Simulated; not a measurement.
# Fe4B2O8, a composed functional: a self-consistent calculation at fixed positions

Program: an electronic-structure code (development build), plane waves with its own PAW datasets. The cell is a known structure type with other elements put in, at an estimated volume. It was generated, and needn't be a real material.

## Input

Lengths are in Å, energies in eV and positions fractional. Keys for the starting density, mixing and convergence are left out.

```yaml
crystal:
  lattice:
    - [0.0, 3.8667564, 3.8667564]
    - [3.8667564, 0.0, 3.8667564]
    - [3.8667564, 3.8667564, 0.0]
  atoms:
    - { symbol: Fe, position: [0.5, 0.5, 0.5] }
    - { symbol: Fe, position: [0.0, 0.5, 0.5] }
    - { symbol: Fe, position: [0.5, 0.5, 0.0] }
    - { symbol: Fe, position: [0.5, 0.0, 0.5] }
    - { symbol: B, position: [0.125, 0.125, 0.125] }
    - { symbol: B, position: [0.875, 0.875, 0.875] }
    - { symbol: O, position: [0.2439, 0.2439, 0.2439] }
    - { symbol: O, position: [0.2317, 0.7561, 0.7561] }
    - { symbol: O, position: [0.2439, 0.2439, 0.7683] }
    - { symbol: O, position: [0.7561, 0.2317, 0.7561] }
    - { symbol: O, position: [0.7683, 0.2439, 0.2439] }
    - { symbol: O, position: [0.7561, 0.7561, 0.7561] }
    - { symbol: O, position: [0.2439, 0.7683, 0.2439] }
    - { symbol: O, position: [0.7561, 0.7561, 0.2317] }
kpoints:
  mp_grid: { grid: [4, 4, 4], shift: [0.0, 0.0, 0.0] }
magnetization:
  spin_polarized: false
scf:
  occupations: { method: fermi_dirac }
  lower_state_search: "off"
hamiltonian:
  pseudopotentials: { kind: paw }
  xc:
    exchange: { pbe: { weight: 1.0, kappa: 1.135, mu: 0.2259 } }
    correlation: pbe
basis:
  ecutwfc: 420
```

## Result

- Free energy: -22806.3941 eV per cell, -1629.0281 eV per atom (its zero depends on the PAW datasets)
- Energy extrapolated to zero smearing: -22806.2039 eV per cell
- Valence electrons: 118
- k-points at the start of the run: 8
- Spin: not polarised

Electrons near each atom are the smooth valence density's integral over a sphere (radii in Å: Fe 1.40, B 1.15, O 0.95). The spheres may overlap, only waves up to 11 Å⁻¹ are summed, and the values aren't ionic charges.

| Atom | Electrons |
|---|---|
| Fe 1 | 16.56 |
| Fe 2 | 16.56 |
| Fe 3 | 16.56 |
| Fe 4 | 16.56 |
| B 5 | 3.70 |
| B 6 | 3.70 |
| O 7 | 5.78 |
| O 8 | 5.78 |
| O 9 | 5.78 |
| O 10 | 5.78 |
| O 11 | 5.78 |
| O 12 | 5.78 |
| O 13 | 5.78 |
| O 14 | 5.78 |

Long-wave Fourier components of the smooth valence density, as its integral over the cell times exp(-iG·r), in electrons:

| h k l | d, Å | Re | Im |
|---|---|---|---|
| 0 1 0 | 4.465 | -21.9 | 0.00 |
| 1 0 0 | 4.465 | -21.9 | 0.00 |
| 1 1 1 | 4.465 | 21.9 | 0.00 |
| 0 0 1 | 4.465 | -21.9 | 0.00 |
| 0 1 -1 | 2.734 | 2.05 | 0.00 |
| 1 0 -1 | 2.734 | 2.05 | 0.00 |
| 1 1 2 | 2.734 | -2.05 | 0.00 |
| 1 2 1 | 2.734 | -2.05 | 0.00 |
| 1 -1 0 | 2.734 | 2.05 | 0.00 |
| 2 1 1 | 2.734 | -2.05 | 0.00 |
| 0 1 2 | 2.332 | -20.8 | 0.00 |
| 0 2 1 | 2.332 | -20.8 | 0.00 |
| 1 0 2 | 2.332 | -20.8 | 0.00 |
| 1 1 -1 | 2.332 | 20.8 | 0.00 |

This state isn't known to be the ground state.
